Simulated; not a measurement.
# V4Co4Si3, PBE: a self-consistent calculation at fixed positions

Program: an electronic-structure code (development build), plane waves with its own PAW datasets. The cell is a crystal's, with a point defect. It was generated, and needn't be a real material.

## Input

Lengths are in Å, energies in eV and positions fractional. Keys for the starting density, mixing and convergence are left out.

```yaml
crystal:
  lattice:
    - [5.865457, 0.137063, -0.080576]
    - [0.082796, 3.664637, 0.022606]
    - [-0.09279, 0.043095, 7.042675]
  atoms:
    - { symbol: V, position: [0.011161, 0.231275, 0.799517] }
    - { symbol: V, position: [0.436154, 0.792361, 0.310249] }
    - { symbol: V, position: [0.538136, 0.297455, 0.685687] }
    - { symbol: V, position: [0.955246, 0.757322, 0.180641] }
    - { symbol: Co, position: [0.105453, 0.209245, 0.434366] }
    - { symbol: Co, position: [0.39469, 0.77302, 0.953135] }
    - { symbol: Co, position: [0.632742, 0.229823, 0.065468] }
    - { symbol: Co, position: [0.892865, 0.809128, 0.574818] }
    - { symbol: Si, position: [0.258341, 0.247533, 0.142591] }
    - { symbol: Si, position: [0.256693, 0.795206, 0.578731] }
    - { symbol: Si, position: [0.739647, 0.759309, 0.874364] }
kpoints:
  mp_grid: { grid: [3, 5, 3], shift: [0.5, 0.5, 0.0] }
magnetization:
  spin_polarized: false
scf:
  occupations: { method: fermi_dirac }
  lower_state_search: "off"
hamiltonian:
  pseudopotentials: { kind: paw }
  xc: pbe
basis:
  ecutwfc: 420
```

## Result

- Free energy: -34061.0537 eV per cell, -3096.4594 eV per atom (its zero depends on the PAW datasets)
- Energy extrapolated to zero smearing: -34060.8023 eV per cell
- Valence electrons: 132
- k-points at the start of the run: 23
- Spin: not polarised

Electrons near each atom are the smooth valence density's integral over a sphere (radii in Å: V 1.40, Co 1.39, Si 1.40). The spheres may overlap, only waves up to 11 Å⁻¹ are summed, and the values aren't ionic charges.

| Atom | Electrons |
|---|---|
| V 1 | 12.22 |
| V 2 | 12.47 |
| V 3 | 12.11 |
| V 4 | 12.09 |
| Co 5 | 17.37 |
| Co 6 | 17.16 |
| Co 7 | 17.06 |
| Co 8 | 17.15 |
| Si 9 | 4.09 |
| Si 10 | 4.50 |
| Si 11 | 4.26 |

Long-wave Fourier components of the smooth valence density, as its integral over the cell times exp(-iG·r), in electrons:

| h k l | d, Å | Re | Im |
|---|---|---|---|
| 0 0 1 | 7.040 | 2.08 | 0.78 |
| 1 0 0 | 5.859 | 1.99 | -0.19 |
| 1 0 -1 | 4.565 | -20.4 | 3.73 |
| 1 0 1 | 4.444 | -32.1 | 6.77 |
| 0 1 0 | 3.662 | 14.2 | 1.27 |
| 0 0 2 | 3.520 | 11.7 | -6.69 |
| 0 1 1 | 3.266 | 6.03 | -1.65 |
| 0 1 -1 | 3.231 | -13.2 | 4.48 |
| 1 1 0 | 3.172 | 8.67 | -2.81 |
| 1 0 -2 | 3.054 | -28.2 | -0.42 |
| 1 -1 0 | 3.042 | 2.16 | 1.10 |
| 1 0 2 | 2.982 | 23.6 | -1.87 |
| 2 0 0 | 2.930 | 32.5 | 5.25 |
| 1 1 -1 | 2.895 | 17.9 | -4.56 |

This state isn't known to be the ground state.
